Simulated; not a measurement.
# AsBO4, r2SCAN: a self-consistent calculation at fixed positions

Program: an electronic-structure code (development build), plane waves with its own PAW datasets. The cell is a slab in vacuum. It was generated, and needn't be a real material.

## Input

Lengths are in Å, energies in eV and positions fractional. Keys for the starting density, mixing and convergence are left out.

```yaml
crystal:
  lattice:
    - [4.457965, 0.0, 0.0]
    - [0.005267, -4.504612, 0.0]
    - [0.0, 0.0, 14.548408]
  atoms:
    - { symbol: As, position: [0.40841, 0.441053, 0.202497] }
    - { symbol: B, position: [0.452559, 0.933132, 0.086906] }
    - { symbol: O, position: [0.62219, 0.705646, 0.128172] }
    - { symbol: O, position: [0.225192, 0.806831, 0.040002] }
    - { symbol: O, position: [0.257586, 0.189776, 0.134285] }
    - { symbol: O, position: [0.682887, 0.109866, 0.035751] }
kpoints:
  mp_grid: { grid: [4, 4, 1], shift: [0.5, 0.0, 0.0] }
magnetization:
  spin_polarized: false
scf:
  occupations: { method: cold, width: 0.0242 }
  lower_state_search: "off"
hamiltonian:
  pseudopotentials: { kind: paw }
  xc: r2scan
basis:
  ecutwfc: 500
```

## Result

- Free energy: -7286.9829 eV per cell, -1214.4971 eV per atom (its zero depends on the PAW datasets)
- Energy extrapolated to zero smearing: -7286.9827 eV per cell
- Valence electrons: 42
- k-points at the start of the run: 8
- Spin: not polarised

Electrons near each atom are the smooth valence density's integral over a sphere (radii in Å: As 1.40, B 1.15, O 0.95). The spheres may overlap, only waves up to 11 Å⁻¹ are summed, and the values aren't ionic charges.

| Atom | Electrons |
|---|---|
| As 1 | 14.75 |
| B 2 | 5.30 |
| O 3 | 5.79 |
| O 4 | 5.61 |
| O 5 | 5.82 |
| O 6 | 5.45 |

Long-wave Fourier components of the smooth valence density, as the integral over the cell of the density times exp(-iG·r), in electrons:

| h k l | d, Å | Re | Im |
|---|---|---|---|
| 0 0 1 | 14.548 | 26.5 | -26.8 |
| 0 0 2 | 7.274 | -0.64 | -26.5 |
| 0 0 3 | 4.849 | -10.0 | -7.90 |
| 0 1 0 | 4.505 | -3.14 | -1.76 |
| 1 0 0 | 4.458 | -17.1 | -9.02 |
| 0 1 1 | 4.303 | 0.90 | 9.08 |
| 0 1 -1 | 4.303 | 7.27 | -6.76 |
| 1 0 1 | 4.262 | -16.2 | 9.89 |
| 1 0 -1 | 4.262 | -0.38 | -17.0 |
| 0 1 2 | 3.830 | 13.5 | 6.82 |
| 0 1 -2 | 3.830 | 14.7 | 3.66 |
| 1 0 2 | 3.801 | 0.55 | 16.0 |
| 1 0 -2 | 3.801 | 11.9 | -5.75 |
| 0 0 4 | 3.637 | -0.81 | 2.59 |

This state isn't known to be the ground state.
